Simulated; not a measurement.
# O8W2K4, PBE: a self-consistent calculation at fixed positions

Program: an electronic-structure code (development build), plane waves with its own PAW datasets. The cell matches entry 2107025 of the Crystallography Open Database, at 1.046 times its volume per atom.

## Input

Lengths are in Å, energies in eV and positions fractional. Keys for the starting density, mixing and convergence are left out.

```yaml
crystal:
  lattice:
    - [0.0, 6.19787, 0.0]
    - [6.289239, -3.098935, 0.0]
    - [3.359682, 0.0, -6.9006]
  atoms:
    - { symbol: O, position: [0.336, 0.672, 0.623] }
    - { symbol: O, position: [0.664, 0.328, 0.377] }
    - { symbol: W, position: [0.1755, 0.351, 0.7725] }
    - { symbol: W, position: [0.8245, 0.649, 0.2275] }
    - { symbol: O, position: [0.084, 0.168, 0.649] }
    - { symbol: O, position: [0.916, 0.832, 0.351] }
    - { symbol: O, position: [0.38, 0.282, 0.926] }
    - { symbol: O, position: [0.098, 0.718, 0.074] }
    - { symbol: O, position: [0.62, 0.718, 0.074] }
    - { symbol: O, position: [0.902, 0.282, 0.926] }
    - { symbol: K, position: [0.846, 0.692, 0.741] }
    - { symbol: K, position: [0.154, 0.308, 0.259] }
    - { symbol: K, position: [0.51, 0.02, 0.765] }
    - { symbol: K, position: [0.49, 0.98, 0.235] }
kpoints:
  mp_grid: { grid: [4, 3, 3], shift: [0.5, 0.0, 0.5] }
magnetization:
  spin_polarized: false
scf:
  occupations: { method: fermi_dirac }
  lower_state_search: "off"
hamiltonian:
  pseudopotentials: { kind: paw }
  xc: pbe
basis:
  ecutwfc: 420
```

## Result

- Free energy: -31471.4461 eV per cell, -2247.9604 eV per atom (its zero depends on the PAW datasets)
- Energy extrapolated to zero smearing: -31471.4461 eV per cell
- Valence electrons: 112
- k-points at the start of the run: 18
- Spin: not polarised

Electrons near each atom are the smooth valence density's integral over a sphere (radii in Å: O 0.95, W 1.40, K 1.40). The spheres may overlap, only waves up to 11 Å⁻¹ are summed, and the values aren't ionic charges.

| Atom | Electrons |
|---|---|
| O 1 | 5.68 |
| O 2 | 5.68 |
| W 3 | 13.77 |
| W 4 | 13.77 |
| O 5 | 5.74 |
| O 6 | 5.74 |
| O 7 | 5.69 |
| O 8 | 5.69 |
| O 9 | 5.69 |
| O 10 | 5.69 |
| K 11 | 7.83 |
| K 12 | 7.83 |
| K 13 | 7.83 |
| K 14 | 7.83 |

Long-wave Fourier components of the smooth valence density, as its integral over the cell times exp(-iG·r), in electrons:

| h k l | d, Å | Re | Im |
|---|---|---|---|
| 0 0 1 | 6.901 | 9.58 | 0.00 |
| 0 1 1 | 5.789 | 13.1 | 0.00 |
| 0 1 0 | 5.655 | -8.09 | 0.00 |
| 1 0 0 | 5.435 | 8.52 | 0.00 |
| 1 -1 0 | 5.435 | 8.52 | 0.00 |
| 1 0 1 | 4.787 | 16.4 | 0.00 |
| 1 -1 -1 | 4.787 | 16.4 | 0.00 |
| 1 0 -1 | 3.890 | -17.0 | 0.00 |
| 1 -1 1 | 3.890 | -17.0 | 0.00 |
| 0 1 2 | 3.769 | 20.6 | 0.00 |
| 0 1 -1 | 3.659 | -17.1 | 0.00 |
| 1 1 1 | 3.456 | -9.71 | 0.00 |
| 1 -2 -1 | 3.456 | -9.71 | 0.00 |
| 0 0 2 | 3.450 | -29.0 | 0.00 |

This state isn't known to be the ground state.
